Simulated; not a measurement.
# Te6Rb2Hf2Ag2, a composed functional: a self-consistent calculation at fixed positions

Program: an electronic-structure code (development build), plane waves with its own PAW datasets. The cell is strained, with displaced atoms. It was generated, and needn't be a real material.

## Input

Lengths are in Å, energies in eV and positions fractional. Keys for the starting density, mixing and convergence are left out.

```yaml
crystal:
  lattice:
    - [8.875375, 0.111109, 0.105056]
    - [0.052073, 4.184063, -0.016708]
    - [-3.808475, -0.089236, 10.031098]
  atoms:
    - { symbol: Te, position: [0.101345, 0.746845, 0.860442] }
    - { symbol: Te, position: [0.89828, 0.260339, 0.137802] }
    - { symbol: Rb, position: [0.728639, 0.247119, 0.713924] }
    - { symbol: Rb, position: [0.248411, 0.725399, 0.282145] }
    - { symbol: Te, position: [0.459618, 0.235586, 0.128811] }
    - { symbol: Te, position: [0.544069, 0.774044, 0.875397] }
    - { symbol: Hf, position: [0.69031, 0.756829, 0.159614] }
    - { symbol: Hf, position: [0.304352, 0.216023, 0.839745] }
    - { symbol: Te, position: [0.742192, 0.787201, 0.449141] }
    - { symbol: Te, position: [0.255738, 0.273605, 0.565336] }
    - { symbol: Ag, position: [0.076234, 0.755565, 0.60209] }
    - { symbol: Ag, position: [0.930968, 0.266456, 0.402691] }
kpoints:
  mp_grid: { grid: [2, 4, 2], shift: [0.0, 0.5, 0.0] }
magnetization:
  spin_polarized: false
scf:
  occupations: { method: fermi_dirac }
  lower_state_search: "off"
hamiltonian:
  pseudopotentials: { kind: paw }
  xc: { exchange: { rpw86: 0.63, pbe: 0.37 }, correlation: lda }
basis:
  ecutwfc: 420
```

## Result

- Free energy: -96150.3873 eV per cell, -8012.5323 eV per atom (its zero depends on the PAW datasets)
- Energy extrapolated to zero smearing: -96150.3835 eV per cell
- Valence electrons: 204
- k-points at the start of the run: 8
- Spin: not polarised

Electrons near each atom are the smooth valence density's integral over a sphere (radii in Å: Te 1.40, Rb 1.40, Hf 1.40, Ag 1.40). The spheres may overlap, only waves up to 11 Å⁻¹ are summed, and the values aren't ionic charges.

| Atom | Electrons |
|---|---|
| Te 1 | 14.32 |
| Te 2 | 14.30 |
| Rb 3 | 7.48 |
| Rb 4 | 7.47 |
| Te 5 | 14.36 |
| Te 6 | 14.38 |
| Hf 7 | 23.89 |
| Hf 8 | 23.94 |
| Te 9 | 14.24 |
| Te 10 | 14.30 |
| Ag 11 | 18.21 |
| Ag 12 | 18.15 |

Long-wave Fourier components of the smooth valence density, as its integral over the cell times exp(-iG·r), in electrons:

| h k l | d, Å | Re | Im |
|---|---|---|---|
| 0 0 1 | 10.075 | 6.01 | 1.57 |
| 1 0 0 | 8.334 | 8.03 | -0.72 |
| 1 0 -1 | 7.890 | -88.7 | -0.05 |
| 1 0 1 | 5.552 | 12.1 | 0.29 |
| 1 0 -2 | 5.169 | -7.67 | 1.50 |
| 0 0 2 | 5.038 | -5.98 | -2.45 |
| 2 0 -1 | 4.425 | -6.22 | 2.64 |
| 0 1 0 | 4.183 | 6.33 | 0.17 |
| 2 0 0 | 4.167 | -19.9 | -4.29 |
| 2 0 -2 | 3.945 | 21.6 | 0.15 |
| 0 1 -1 | 3.875 | 3.23 | -3.79 |
| 0 1 1 | 3.852 | 4.88 | 4.85 |
| 1 0 2 | 3.775 | 29.3 | 3.18 |
| 1 1 0 | 3.770 | -33.8 | 0.86 |

This state isn't known to be the ground state.
